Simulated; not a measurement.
# F6VHfAs, a composed functional: a self-consistent calculation at fixed positions

Program: an electronic-structure code (development build), plane waves with its own PAW datasets. The cell is a crystal's, with a point defect. It was generated, and needn't be a real material.

## Input

Lengths are in Å, energies in eV and positions fractional. Keys for the starting density, mixing and convergence are left out.

```yaml
crystal:
  lattice:
    - [-0.059339, 4.356042, 4.38254]
    - [4.222487, 0.080847, 4.242354]
    - [4.250031, 4.2434, 0.053303]
  atoms:
    - { symbol: F, position: [0.218226, 0.265074, 0.76007] }
    - { symbol: F, position: [0.747019, 0.752343, 0.253911] }
    - { symbol: F, position: [0.743684, 0.226491, 0.247887] }
    - { symbol: F, position: [0.222693, 0.751947, 0.777805] }
    - { symbol: F, position: [0.239082, 0.764506, 0.240902] }
    - { symbol: F, position: [0.761057, 0.251039, 0.744912] }
    - { symbol: V, position: [0.505075, 0.517315, 0.49083] }
    - { symbol: Hf, position: [0.986689, 0.012104, 0.993774] }
    - { symbol: As, position: [0.161608, 0.29153, 0.289363] }
kpoints:
  mp_grid: { grid: [4, 4, 4], shift: [0.5, 0.5, 0.0] }
magnetization:
  spin_polarized: false
scf:
  occupations: { method: fermi_dirac }
  lower_state_search: "off"
hamiltonian:
  pseudopotentials: { kind: paw }
  xc: { exchange: r2scan, correlation: pbe }
basis:
  ecutwfc: 500
```

## Result

- Free energy: -28373.7326 eV per cell, -3152.6370 eV per atom (its zero depends on the PAW datasets)
- Energy extrapolated to zero smearing: -28373.5634 eV per cell
- Valence electrons: 96
- k-points at the start of the run: 32
- Spin: not polarised

Electrons near each atom are the smooth valence density's integral over a sphere (radii in Å: F 0.96, V 1.40, Hf 1.40, As 1.40). The spheres may overlap, only waves up to 11 Å⁻¹ are summed, and the values aren't ionic charges.

| Atom | Electrons |
|---|---|
| F 1 | 6.74 |
| F 2 | 6.77 |
| F 3 | 6.78 |
| F 4 | 6.76 |
| F 5 | 6.74 |
| F 6 | 6.78 |
| V 7 | 11.64 |
| Hf 8 | 24.05 |
| As 9 | 13.60 |

Long-wave Fourier components of the smooth valence density, as its integral over the cell times exp(-iG·r), in electrons:

| h k l | d, Å | Re | Im |
|---|---|---|---|
| 1 0 0 | 5.050 | 20.6 | -8.57 |
| 1 1 1 | 4.958 | 12.8 | 14.6 |
| 0 0 1 | 4.876 | 9.52 | -12.2 |
| 0 1 0 | 4.835 | 8.78 | -12.6 |
| 1 1 0 | 4.282 | 31.1 | -3.89 |
| 0 1 1 | 4.265 | 32.4 | 3.44 |
| 1 0 1 | 4.256 | 31.2 | -0.30 |
| 2 1 1 | 3.089 | 22.9 | 7.94 |
| 1 0 -1 | 3.053 | 22.0 | 3.07 |
| 1 -1 0 | 3.023 | 21.1 | 11.5 |
| 1 1 2 | 3.002 | 24.4 | -1.64 |
| 1 2 1 | 2.992 | 24.4 | -6.03 |
| 0 1 -1 | 2.953 | 23.9 | -0.74 |
| 2 1 0 | 2.629 | 1.62 | 8.63 |

This state isn't known to be the ground state.
